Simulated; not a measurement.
# Pd8B4, PBE: a self-consistent calculation at fixed positions

Program: an electronic-structure code (development build), plane waves with its own PAW datasets. The cell is a slab in vacuum. It was generated, and needn't be a real material.

## Input

Lengths are in Å, energies in eV and positions fractional. Keys for the starting density, mixing and convergence are left out.

```yaml
crystal:
  lattice:
    - [6.97139, 0.0, 0.0]
    - [0.01103, 4.918148, 0.0]
    - [0.0, 0.0, 11.610896]
  atoms:
    - { symbol: Pd, position: [0.069559, 0.161869, 0.239236] }
    - { symbol: Pd, position: [0.571502, 0.336023, 0.079232] }
    - { symbol: Pd, position: [0.435336, 0.665303, 0.235744] }
    - { symbol: Pd, position: [0.93477, 0.835407, 0.077953] }
    - { symbol: Pd, position: [0.709133, 0.050458, 0.239005] }
    - { symbol: Pd, position: [0.212613, 0.451986, 0.07747] }
    - { symbol: Pd, position: [0.785739, 0.540008, 0.23498] }
    - { symbol: Pd, position: [0.28791, 0.946954, 0.078767] }
    - { symbol: B, position: [0.396031, 0.20632, 0.238163] }
    - { symbol: B, position: [0.892961, 0.307592, 0.078003] }
    - { symbol: B, position: [0.109103, 0.699315, 0.237999] }
    - { symbol: B, position: [0.611314, 0.789471, 0.077421] }
kpoints:
  mp_grid: { grid: [3, 4, 1], shift: [0.5, 0.5, 0.0] }
magnetization:
  spin_polarized: false
scf:
  occupations: { method: fermi_dirac }
  lower_state_search: "off"
hamiltonian:
  pseudopotentials: { kind: paw }
  xc: pbe
basis:
  ecutwfc: 420
```

## Result

- Free energy: -56397.6115 eV per cell, -4699.8010 eV per atom (its zero depends on the PAW datasets)
- Energy extrapolated to zero smearing: -56397.4877 eV per cell
- Valence electrons: 156
- k-points at the start of the run: 6
- Spin: not polarised

Electrons near each atom are the smooth valence density's integral over a sphere (radii in Å: Pd 1.40, B 1.15). The spheres may overlap, only waves up to 11 Å⁻¹ are summed, and the values aren't ionic charges.

| Atom | Electrons |
|---|---|
| Pd 1 | 17.49 |
| Pd 2 | 17.58 |
| Pd 3 | 17.57 |
| Pd 4 | 17.51 |
| Pd 5 | 17.58 |
| Pd 6 | 17.58 |
| Pd 7 | 17.64 |
| Pd 8 | 17.59 |
| B 9 | 2.51 |
| B 10 | 2.51 |
| B 11 | 2.49 |
| B 12 | 2.51 |

Long-wave Fourier components of the smooth valence density, as its integral over the cell times exp(-iG·r), in electrons:

| h k l | d, Å | Re | Im |
|---|---|---|---|
| 0 0 1 | 11.611 | 72.3 | -111 |
| 1 0 0 | 6.971 | -0.51 | 0.26 |
| 1 0 1 | 5.977 | 7.99 | -10.9 |
| 1 0 -1 | 5.977 | -7.96 | -12.4 |
| 0 0 2 | 5.805 | -29.5 | -67.6 |
| 0 1 0 | 4.918 | -0.53 | -0.25 |
| 0 1 1 | 4.529 | -1.55 | 1.02 |
| 0 1 -1 | 4.529 | -0.29 | 0.64 |
| 1 0 2 | 4.461 | -7.99 | -20.9 |
| 1 0 -2 | 4.461 | 9.89 | -21.8 |
| 1 1 0 | 4.023 | 13.1 | -0.99 |
| 1 -1 0 | 4.014 | 10.4 | -0.71 |
| 0 0 3 | 3.870 | -8.63 | -1.49 |
| 1 1 1 | 3.801 | -3.30 | 3.18 |

This state isn't known to be the ground state.
